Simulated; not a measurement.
# Ca2Hg4, PBE: a self-consistent calculation at fixed positions

Program: an electronic-structure code (development build), plane waves with its own PAW datasets. The cell is a known structure type with other elements put in, at an estimated volume. It was generated, and needn't be a real material.

## Input

Lengths are in Å, energies in eV and positions fractional. Keys for the starting density, mixing and convergence are left out.

```yaml
crystal:
  lattice:
    - [4.431438, 0.0, 0.0]
    - [2.215719, -8.051971, 0.0]
    - [0.0, 0.0, -4.351904]
  atoms:
    - { symbol: Ca, position: [0.0974, 0.8052, 0.75] }
    - { symbol: Ca, position: [0.9026, 0.1948, 0.25] }
    - { symbol: Hg, position: [0.4342, 0.1316, 0.75] }
    - { symbol: Hg, position: [0.5658, 0.8684, 0.25] }
    - { symbol: Hg, position: [0.7449, 0.5102, 0.75] }
    - { symbol: Hg, position: [0.2551, 0.4898, 0.25] }
kpoints:
  mp_grid: { grid: [4, 3, 4], shift: [0.5, 0.0, 0.5] }
magnetization:
  spin_polarized: false
scf:
  occupations: { method: fermi_dirac }
  lower_state_search: "off"
hamiltonian:
  pseudopotentials: { kind: paw }
  xc: pbe
basis:
  ecutwfc: 420
```

## Result

- Free energy: -58889.7847 eV per cell, -9814.9641 eV per atom (its zero depends on the PAW datasets)
- Energy extrapolated to zero smearing: -58889.7274 eV per cell
- Valence electrons: 100
- k-points at the start of the run: 12
- Spin: not polarised

Electrons near each atom are the smooth valence density's integral over a sphere (radii in Å: Ca 1.40, Hg 1.40). The spheres may overlap, only waves up to 11 Å⁻¹ are summed, and the values aren't ionic charges.

| Atom | Electrons |
|---|---|
| Ca 1 | 8.42 |
| Ca 2 | 8.42 |
| Hg 3 | 18.62 |
| Hg 4 | 18.62 |
| Hg 5 | 18.57 |
| Hg 6 | 18.57 |

Long-wave Fourier components of the smooth valence density, as its integral over the cell times exp(-iG·r), in electrons:

| h k l | d, Å | Re | Im |
|---|---|---|---|
| 0 1 0 | 8.052 | -5.86 | 0.00 |
| 1 0 0 | 4.273 | -18.1 | 0.00 |
| 1 1 0 | 4.273 | -18.1 | 0.00 |
| 0 2 0 | 4.026 | 17.0 | 0.00 |
| 0 1 1 | 3.829 | 7.46 | 0.00 |
| 0 1 -1 | 3.829 | -7.46 | 0.00 |
| 1 2 0 | 3.417 | -9.48 | 0.00 |
| 1 -1 0 | 3.417 | -9.49 | 0.00 |
| 1 0 1 | 3.049 | -8.71 | 0.00 |
| 1 0 -1 | 3.049 | 8.71 | 0.00 |
| 1 1 1 | 3.049 | 8.70 | 0.00 |
| 1 1 -1 | 3.049 | -8.70 | 0.00 |
| 0 2 1 | 2.955 | 20.7 | 0.00 |
| 0 2 -1 | 2.955 | -20.7 | 0.00 |

This state isn't known to be the ground state.
